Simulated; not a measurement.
# Ba3Y4F9, PBE: a self-consistent calculation at fixed positions

Program: an electronic-structure code (development build), plane waves with its own PAW datasets. The cell is a known structure type with other elements put in, then strained and with its atoms displaced. It was generated, and needn't be a real material.

## Input

Lengths are in Å, energies in eV and positions fractional. Keys for the starting density, mixing and convergence are left out.

```yaml
crystal:
  lattice:
    - [3.19762, 5.614238, 0.005806]
    - [-3.063854, 5.537008, -0.032154]
    - [0.007549, -3.737972, 8.903684]
  atoms:
    - { symbol: Ba, position: [0.984444, 0.009847, 0.996162] }
    - { symbol: Ba, position: [0.145289, 0.217729, 0.488842] }
    - { symbol: Ba, position: [0.557188, 0.563621, 0.727469] }
    - { symbol: "Y", position: [0.444698, 0.438142, 0.271971] }
    - { symbol: "Y", position: [0.845071, 0.865065, 0.594584] }
    - { symbol: "Y", position: [0.753533, 0.742588, 0.230662] }
    - { symbol: "Y", position: [0.305754, 0.294804, 0.897157] }
    - { symbol: F, position: [0.141284, 0.015883, 0.746902] }
    - { symbol: F, position: [0.550259, 0.167555, 0.728072] }
    - { symbol: F, position: [0.032148, 0.576127, 0.739599] }
    - { symbol: F, position: [0.14253, 0.525047, 0.417821] }
    - { symbol: F, position: [0.720916, 0.114973, 0.405808] }
    - { symbol: F, position: [0.558361, 0.721988, 0.4054] }
    - { symbol: F, position: [0.060062, 0.434958, 0.095467] }
    - { symbol: F, position: [0.618857, 0.039085, 0.074973] }
    - { symbol: F, position: [0.422983, 0.656024, 0.080765] }
kpoints:
  mp_grid: { grid: [4, 4, 2], shift: [0.5, 0.0, 0.5] }
magnetization:
  spin_polarized: false
scf:
  occupations: { method: fermi_dirac }
  lower_state_search: "off"
hamiltonian:
  pseudopotentials: { kind: paw }
  xc: pbe
basis:
  ecutwfc: 420
```

## Result

- Free energy: -40533.5938 eV per cell, -2533.3496 eV per atom (its zero depends on the PAW datasets)
- Energy extrapolated to zero smearing: -40533.3340 eV per cell
- Valence electrons: 137
- k-points at the start of the run: 16
- Spin: not polarised

Electrons near each atom are the smooth valence density's integral over a sphere (radii in Å: Ba 1.40, Y 1.40, F 0.96). The spheres may overlap, only waves up to 11 Å⁻¹ are summed, and the values aren't ionic charges.

| Atom | Electrons |
|---|---|
| Ba 1 | 7.43 |
| Ba 2 | 7.49 |
| Ba 3 | 7.43 |
| Y 4 | 8.91 |
| Y 5 | 9.06 |
| Y 6 | 8.88 |
| Y 7 | 8.97 |
| F 8 | 6.70 |
| F 9 | 6.74 |
| F 10 | 6.72 |
| F 11 | 6.73 |
| F 12 | 6.71 |
| F 13 | 6.73 |
| F 14 | 6.70 |
| F 15 | 6.70 |
| F 16 | 6.69 |

Long-wave Fourier components of the smooth valence density, as its integral over the cell times exp(-iG·r), in electrons:

| h k l | d, Å | Re | Im |
|---|---|---|---|
| 0 0 1 | 8.894 | -2.71 | -0.98 |
| 1 1 -1 | 5.462 | 2.82 | -3.10 |
| 1 0 0 | 5.410 | -4.41 | 0.64 |
| 0 1 0 | 5.282 | -4.99 | 0.00 |
| 1 1 0 | 5.134 | -11.6 | 20.3 |
| 1 0 -1 | 5.083 | -12.3 | -18.0 |
| 0 1 -1 | 5.030 | -7.92 | -15.7 |
| 0 0 2 | 4.447 | -5.00 | -2.03 |
| 1 1 -2 | 4.288 | -2.17 | -3.35 |
| 1 0 1 | 4.268 | 5.85 | 1.58 |
| 0 1 1 | 4.172 | 8.33 | 5.45 |
| 1 1 1 | 3.845 | 1.02 | -0.09 |
| 0 1 -2 | 3.821 | 0.45 | -1.02 |
| 1 0 -2 | 3.820 | 0.79 | 0.78 |

This state isn't known to be the ground state.
